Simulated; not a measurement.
# In2Sb4S8Cl2, a composed functional: a self-consistent calculation at fixed positions

Program: an electronic-structure code (development build), plane waves with its own PAW datasets. The cell is a slab in vacuum. It was generated, and needn't be a real material.

## Input

Lengths are in Å, energies in eV and positions fractional. Keys for the starting density, mixing and convergence are left out.

```yaml
crystal:
  lattice:
    - [3.794409, 0.0, 0.0]
    - [0.845055, 17.5894, 0.0]
    - [0.0, 0.0, 17.439935]
  atoms:
    - { symbol: In, position: [0.522428, 0.655956, 0.150387] }
    - { symbol: In, position: [0.019625, 0.819206, 0.191168] }
    - { symbol: Sb, position: [0.074792, 0.435762, 0.152365] }
    - { symbol: Sb, position: [0.531595, 0.027169, 0.173159] }
    - { symbol: Sb, position: [0.510931, 0.26864, 0.269755] }
    - { symbol: Sb, position: [0.03457, 0.181417, 0.068206] }
    - { symbol: S, position: [0.016838, 0.156245, 0.217969] }
    - { symbol: S, position: [0.442469, 0.303069, 0.13439] }
    - { symbol: S, position: [0.043484, 0.35, 0.287129] }
    - { symbol: S, position: [0.498762, 0.085347, 0.044898] }
    - { symbol: S, position: [0.464189, 0.501846, 0.201624] }
    - { symbol: S, position: [0.055499, 0.94181, 0.117519] }
    - { symbol: Cl, position: [0.067074, 0.587032, 0.034677] }
    - { symbol: Cl, position: [0.538397, 0.864288, 0.28233] }
    - { symbol: S, position: [0.527865, 0.785009, 0.092754] }
    - { symbol: S, position: [0.05252, 0.65411, 0.227931] }
kpoints:
  mp_grid: { grid: [5, 1, 1], shift: [0.0, 0.5, 0.0] }
magnetization:
  spin_polarized: false
scf:
  occupations: { method: fermi_dirac, width: 0.0999 }
  lower_state_search: "off"
hamiltonian:
  pseudopotentials: { kind: paw }
  xc: { exchange: rpw86, correlation: vwn5 }
basis:
  ecutwfc: 420
```

## Result

- Free energy: -47475.0443 eV per cell, -2967.1903 eV per atom (its zero depends on the PAW datasets)
- Energy extrapolated to zero smearing: -47475.0304 eV per cell
- Valence electrons: 148
- k-points at the start of the run: 3
- Spin: not polarised

Electrons near each atom are the smooth valence density's integral over a sphere (radii in Å: In 1.40, Sb 1.40, S 1.32, Cl 1.28). The spheres may overlap, only waves up to 11 Å⁻¹ are summed, and the values aren't ionic charges.

| Atom | Electrons |
|---|---|
| In 1 | 11.60 |
| In 2 | 11.39 |
| Sb 3 | 13.23 |
| Sb 4 | 12.97 |
| Sb 5 | 13.21 |
| Sb 6 | 12.95 |
| S 7 | 5.30 |
| S 8 | 5.40 |
| S 9 | 5.54 |
| S 10 | 5.43 |
| S 11 | 5.63 |
| S 12 | 5.35 |
| Cl 13 | 6.14 |
| Cl 14 | 6.23 |
| S 15 | 5.32 |
| S 16 | 5.49 |

Long-wave Fourier components of the smooth valence density, as its integral over the cell times exp(-iG·r), in electrons:

| h k l | d, Å | Re | Im |
|---|---|---|---|
| 0 1 0 | 17.589 | 2.64 | -10.5 |
| 0 0 1 | 17.440 | 65.2 | -112 |
| 0 1 1 | 12.384 | -3.02 | -1.58 |
| 0 1 -1 | 12.384 | 10.2 | -0.93 |
| 0 2 0 | 8.795 | -12.8 | -3.75 |
| 0 0 2 | 8.720 | -42.3 | -73.7 |
| 0 2 1 | 7.853 | 9.63 | -5.24 |
| 0 2 -1 | 7.853 | -4.65 | -28.3 |
| 0 1 2 | 7.813 | 8.25 | -2.39 |
| 0 1 -2 | 7.813 | -0.75 | 2.81 |
| 0 2 2 | 6.192 | -2.25 | -28.1 |
| 0 2 -2 | 6.192 | 19.2 | -14.6 |
| 0 3 0 | 5.863 | -2.68 | 3.00 |
| 0 0 3 | 5.813 | -38.2 | 0.67 |

This state isn't known to be the ground state.
